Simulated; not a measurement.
# OsO3Pb, r2SCAN: a self-consistent calculation at fixed positions

Program: an electronic-structure code (development build), plane waves with its own PAW datasets. The cell is a known structure type with other elements put in, at an estimated volume. It was generated, and needn't be a real material.

## Input

Lengths are in Å, energies in eV and positions fractional. Keys for the starting density, mixing and convergence are left out.

```yaml
crystal:
  lattice:
    - [4.02540583, 0.0, 0.0]
    - [0.0, 4.02540583, 0.0]
    - [0.0, 0.0, 4.02540583]
  symmetry: { detect: false, time_reversal: true }
  atoms:
    - { symbol: Os, position: [0.0, 0.0, 0.0], spin: 4.0 }
    - { symbol: O, position: [0.5, 0.0, 0.0] }
    - { symbol: O, position: [0.0, 0.5, 0.0] }
    - { symbol: O, position: [0.0, 0.0, 0.5] }
    - { symbol: Pb, position: [0.5, 0.5, 0.5] }
kpoints:
  mp_grid: { grid: [5, 5, 5], shift: [0.5, 0.5, 0.5] }
magnetization:
  spin_polarized: true
scf:
  occupations: { method: gaussian, width: 0.0966 }
hamiltonian:
  pseudopotentials: { kind: paw }
  xc: r2scan
basis:
  ecutwfc: 500
```

## Result

- Free energy: -25021.2262 eV per cell, -5004.2452 eV per atom (its zero depends on the PAW datasets)
- Energy extrapolated to zero smearing: -25021.2172 eV per cell
- Valence electrons: 48
- k-points at the start of the run: 63
- Spin: collinear
- Total spin moment of the cell: about 1.9 μB

Electrons near each atom are the smooth valence density's integral over a sphere (radii in Å: Os 1.40, O 0.95, Pb 1.40). The spheres may overlap, only waves up to 11 Å⁻¹ are summed, and the values aren't ionic charges. The spin moments are the program's own, from other spheres that don't overlap.

| Atom | Electrons | Spin moment, μB |
|---|---|---|
| Os 1 | 15.19 | 0.92 |
| O 2 | 5.73 | 0.16 |
| O 3 | 5.73 | 0.16 |
| O 4 | 5.73 | 0.16 |
| Pb 5 | 11.73 | 0.01 |

Long-wave Fourier components of the smooth valence density, as its integral over the cell times exp(-iG·r), in electrons:

| h k l | d, Å | Re | Im |
|---|---|---|---|
| 0 0 1 | 4.025 | 6.96 | 0.00 |
| 0 1 0 | 4.025 | 6.96 | 0.00 |
| 1 0 0 | 4.025 | 6.96 | 0.00 |
| 0 1 1 | 2.846 | 11.1 | 0.00 |
| 0 1 -1 | 2.846 | 11.1 | 0.00 |
| 1 0 1 | 2.846 | 11.1 | 0.00 |
| 1 0 -1 | 2.846 | 11.1 | 0.00 |
| 1 1 0 | 2.846 | 11.1 | 0.00 |
| 1 -1 0 | 2.846 | 11.1 | 0.00 |
| 1 1 1 | 2.324 | -9.76 | 0.00 |
| 1 1 -1 | 2.324 | -9.76 | 0.00 |
| 1 -1 1 | 2.324 | -9.76 | 0.00 |
| 1 -1 -1 | 2.324 | -9.76 | 0.00 |
| 0 0 2 | 2.013 | 18.6 | 0.00 |

This state isn't known to be the ground state.
